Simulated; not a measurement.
# HgN2Cl2Sc3SnB, r2SCAN: a self-consistent calculation at fixed positions

Program: an electronic-structure code (development build), plane waves with its own PAW datasets. The cell is a stack of two films. It was generated, and needn't be a real material.

## Input

Lengths are in Å, energies in eV and positions fractional. Keys for the starting density, mixing and convergence are left out.

```yaml
crystal:
  lattice:
    - [4.480713, 0.134535, 0.16462]
    - [-0.160748, -5.20436, -0.052107]
    - [0.406886, 0.107789, 10.508016]
  atoms:
    - { symbol: Hg, position: [0.471119, 0.017547, 0.273361] }
    - { symbol: "N", position: [0.549889, 0.679001, 0.426371] }
    - { symbol: "N", position: [0.55238, 0.16821, 0.140251] }
    - { symbol: Cl, position: [0.019035, 0.229947, 0.434545] }
    - { symbol: Cl, position: [0.089688, 0.728117, 0.12309] }
    - { symbol: Sc, position: [0.838387, 0.253979, 0.667281] }
    - { symbol: Sc, position: [0.330922, 0.75096, 0.677404] }
    - { symbol: Sc, position: [0.793675, 0.715958, 0.876279] }
    - { symbol: Sn, position: [0.22759, 0.268129, 0.85814] }
    - { symbol: B, position: [0.806181, 0.802914, 0.668066] }
kpoints:
  mp_grid: { grid: [4, 4, 2], shift: [0.5, 0.0, 0.5] }
magnetization:
  spin_polarized: false
scf:
  occupations: { method: fermi_dirac }
  lower_state_search: "off"
hamiltonian:
  pseudopotentials: { kind: paw }
  xc: r2scan
basis:
  ecutwfc: 500
```

## Result

- Free energy: -29371.9543 eV per cell, -2937.1954 eV per atom (its zero depends on the PAW datasets)
- Energy extrapolated to zero smearing: -29371.7728 eV per cell
- Valence electrons: 94
- k-points at the start of the run: 16
- Spin: not polarised

Electrons near each atom are the smooth valence density's integral over a sphere (radii in Å: Hg 1.40, N 1.02, Cl 1.28, Sc 1.40, Sn 1.40, B 1.15). The spheres may overlap, only waves up to 11 Å⁻¹ are summed, and the values aren't ionic charges.

| Atom | Electrons |
|---|---|
| Hg 1 | 19.26 |
| N 2 | 4.21 |
| N 3 | 5.02 |
| Cl 4 | 6.17 |
| Cl 5 | 6.12 |
| Sc 6 | 9.49 |
| Sc 7 | 9.61 |
| Sc 8 | 9.37 |
| Sn 9 | 12.25 |
| B 10 | 2.75 |

Long-wave Fourier components of the smooth valence density, as its integral over the cell times exp(-iG·r), in electrons:

| h k l | d, Å | Re | Im |
|---|---|---|---|
| 0 0 1 | 10.485 | -0.80 | 6.04 |
| 0 0 2 | 5.242 | -23.8 | 5.85 |
| 0 1 0 | 5.197 | 14.2 | -2.22 |
| 0 1 -1 | 4.688 | -2.04 | 19.2 |
| 0 1 1 | 4.625 | -3.55 | -16.6 |
| 1 0 0 | 4.465 | -9.03 | -4.30 |
| 1 0 1 | 4.223 | 1.46 | 14.5 |
| 1 0 -1 | 4.002 | 5.24 | -21.3 |
| 0 1 -2 | 3.722 | -20.0 | 2.71 |
| 0 1 2 | 3.660 | -9.09 | 0.41 |
| 1 0 2 | 3.531 | 17.3 | 2.53 |
| 0 0 3 | 3.495 | 0.12 | 6.91 |
| 1 -1 0 | 3.491 | -10.6 | 3.00 |
| 1 -1 1 | 3.384 | -1.19 | 3.95 |

This state isn't known to be the ground state.
